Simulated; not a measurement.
# Rh5N2B4, r2SCAN: a self-consistent calculation at fixed positions

Program: an electronic-structure code (development build), plane waves with its own PAW datasets. The cell is a known structure type with other elements put in, at an estimated volume. It was generated, and needn't be a real material.

## Input

Lengths are in Å, energies in eV and positions fractional. Keys for the starting density, mixing and convergence are left out.

```yaml
crystal:
  lattice:
    - [0.0, 4.844361, 0.0]
    - [4.401488, -2.422181, 0.0]
    - [1.053736, 2.422181, -5.052302]
  atoms:
    - { symbol: Rh, position: [0.466, 0.294, 0.862] }
    - { symbol: Rh, position: [0.034, 0.706, 0.138] }
    - { symbol: Rh, position: [0.534, 0.706, 0.138] }
    - { symbol: Rh, position: [0.966, 0.294, 0.862] }
    - { symbol: "N", position: [0.0833, 0.8315, 0.6649] }
    - { symbol: "N", position: [0.9167, 0.1685, 0.3351] }
    - { symbol: B, position: [0.381, 0.603, 0.841] }
    - { symbol: B, position: [0.619, 0.397, 0.159] }
    - { symbol: B, position: [0.459, 0.057, 0.139] }
    - { symbol: B, position: [0.541, 0.943, 0.861] }
    - { symbol: Rh, position: [0.5, 0.5, 0.5] }
kpoints:
  mp_grid: { grid: [5, 4, 4], shift: [0.5, 0.5, 0.5] }
magnetization:
  spin_polarized: false
scf:
  occupations: { method: cold, width: 0.2589 }
  lower_state_search: "off"
hamiltonian:
  pseudopotentials: { kind: paw }
  xc: r2scan
basis:
  ecutwfc: 500
```

## Result

- Free energy: -33447.1919 eV per cell, -3040.6538 eV per atom (its zero depends on the PAW datasets)
- Energy extrapolated to zero smearing: -33447.1874 eV per cell
- Valence electrons: 107
- k-points at the start of the run: 40
- Spin: not polarised

Electrons near each atom are the smooth valence density's integral over a sphere (radii in Å: Rh 1.40, N 1.02, B 1.15). The spheres may overlap, only waves up to 11 Å⁻¹ are summed, and the values aren't ionic charges.

| Atom | Electrons |
|---|---|
| Rh 1 | 17.64 |
| Rh 2 | 17.64 |
| Rh 3 | 17.64 |
| Rh 4 | 17.64 |
| N 5 | 4.28 |
| N 6 | 4.28 |
| B 7 | 4.80 |
| B 8 | 4.80 |
| B 9 | 4.25 |
| B 10 | 4.25 |
| Rh 11 | 17.56 |

Long-wave Fourier components of the smooth valence density, as its integral over the cell times exp(-iG·r), in electrons:

| h k l | d, Å | Re | Im |
|---|---|---|---|
| 0 0 1 | 5.052 | 23.5 | 0.00 |
| 0 1 0 | 4.309 | -23.4 | 0.00 |
| 1 0 1 | 4.043 | 10.3 | 0.00 |
| 1 -1 0 | 4.043 | 10.3 | 0.00 |
| 1 -1 1 | 3.765 | -12.2 | 0.00 |
| 1 0 0 | 3.765 | -12.2 | 0.00 |
| 0 1 1 | 3.669 | 29.8 | 0.00 |
| 0 1 -1 | 2.991 | -22.1 | 0.00 |
| 1 0 2 | 2.772 | -13.0 | 0.00 |
| 1 -1 -1 | 2.772 | -13.0 | 0.00 |
| 0 0 2 | 2.526 | -0.34 | 0.00 |
| 1 0 -1 | 2.514 | 1.24 | 0.00 |
| 1 -1 2 | 2.514 | 1.24 | 0.00 |
| 1 1 1 | 2.504 | -13.9 | 0.00 |

This state isn't known to be the ground state.
